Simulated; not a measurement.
# As3I3Sr6, r2SCAN: a self-consistent calculation at fixed positions

Program: an electronic-structure code (development build), plane waves with its own PAW datasets. The cell is a slab in vacuum. It was generated, and needn't be a real material.

## Input

Lengths are in Å, energies in eV and positions fractional. Keys for the starting density, mixing and convergence are left out.

```yaml
crystal:
  lattice:
    - [7.869913, 0.0, 0.0]
    - [-0.007751, 4.406583, 0.0]
    - [0.0, 0.0, 26.45381749]
  atoms:
    - { symbol: As, position: [0.500064, 0.629912, 0.32372033] }
    - { symbol: As, position: [0.750446, 0.093524, 0.46604758] }
    - { symbol: As, position: [0.888298, 0.697737, 0.59985488] }
    - { symbol: I, position: [0.019418, 0.096554, 0.32131468] }
    - { symbol: I, position: [0.230368, 0.614993, 0.46790316] }
    - { symbol: I, position: [0.399671, 0.092168, 0.59977571] }
    - { symbol: Sr, position: [0.819529, 0.573735, 0.3945248] }
    - { symbol: Sr, position: [0.01012, 0.152187, 0.54019456] }
    - { symbol: Sr, position: [0.189287, 0.633339, 0.67868532] }
    - { symbol: Sr, position: [0.435067, 0.123835, 0.38662584] }
    - { symbol: Sr, position: [0.59384, 0.694796, 0.53282093] }
    - { symbol: Sr, position: [0.788251, 0.057649, 0.65961829] }
kpoints:
  mp_grid: { grid: [3, 4, 1], shift: [0.5, 0.0, 0.0] }
magnetization:
  spin_polarized: false
scf:
  occupations: { method: fermi_dirac }
hamiltonian:
  pseudopotentials: { kind: paw }
  xc: r2scan
efield:
  axis: 3
  dipole_correction: true
basis:
  ecutwfc: 500
```

## Result

- Free energy: -58518.8450 eV per cell, -4876.5704 eV per atom (its zero depends on the PAW datasets)
- Energy extrapolated to zero smearing: -58518.7090 eV per cell
- Valence electrons: 156
- k-points at the start of the run: 7
- Spin: not polarised

Electrons near each atom are the smooth valence density's integral over a sphere (radii in Å: As 1.40, I 1.40, Sr 1.40). The spheres may overlap, only waves up to 11 Å⁻¹ are summed, and the values aren't ionic charges.

| Atom | Electrons |
|---|---|
| As 1 | 13.88 |
| As 2 | 14.27 |
| As 3 | 14.51 |
| I 4 | 15.09 |
| I 5 | 15.17 |
| I 6 | 15.21 |
| Sr 7 | 8.06 |
| Sr 8 | 8.15 |
| Sr 9 | 7.95 |
| Sr 10 | 8.10 |
| Sr 11 | 8.15 |
| Sr 12 | 8.26 |

Long-wave Fourier components of the smooth valence density, as its integral over the cell times exp(-iG·r), in electrons:

| h k l | d, Å | Re | Im |
|---|---|---|---|
| 0 0 1 | 26.454 | -115 | -7.38 |
| 0 0 2 | 13.227 | 29.9 | 1.80 |
| 0 0 3 | 8.818 | 26.1 | 12.3 |
| 1 0 0 | 7.870 | 4.28 | 5.94 |
| 1 0 1 | 7.543 | -1.69 | -1.27 |
| 1 0 -1 | 7.543 | -1.73 | -12.2 |
| 1 0 2 | 6.763 | -1.49 | 0.11 |
| 1 0 -2 | 6.763 | -2.65 | 13.1 |
| 0 0 4 | 6.614 | -22.9 | -16.4 |
| 1 0 3 | 5.872 | 0.10 | 0.43 |
| 1 0 -3 | 5.872 | 1.84 | -4.80 |
| 0 0 5 | 5.291 | -7.19 | 0.24 |
| 1 0 4 | 5.063 | 4.44 | -1.78 |
| 1 0 -4 | 5.063 | 4.40 | -7.06 |

This state isn't known to be the ground state.
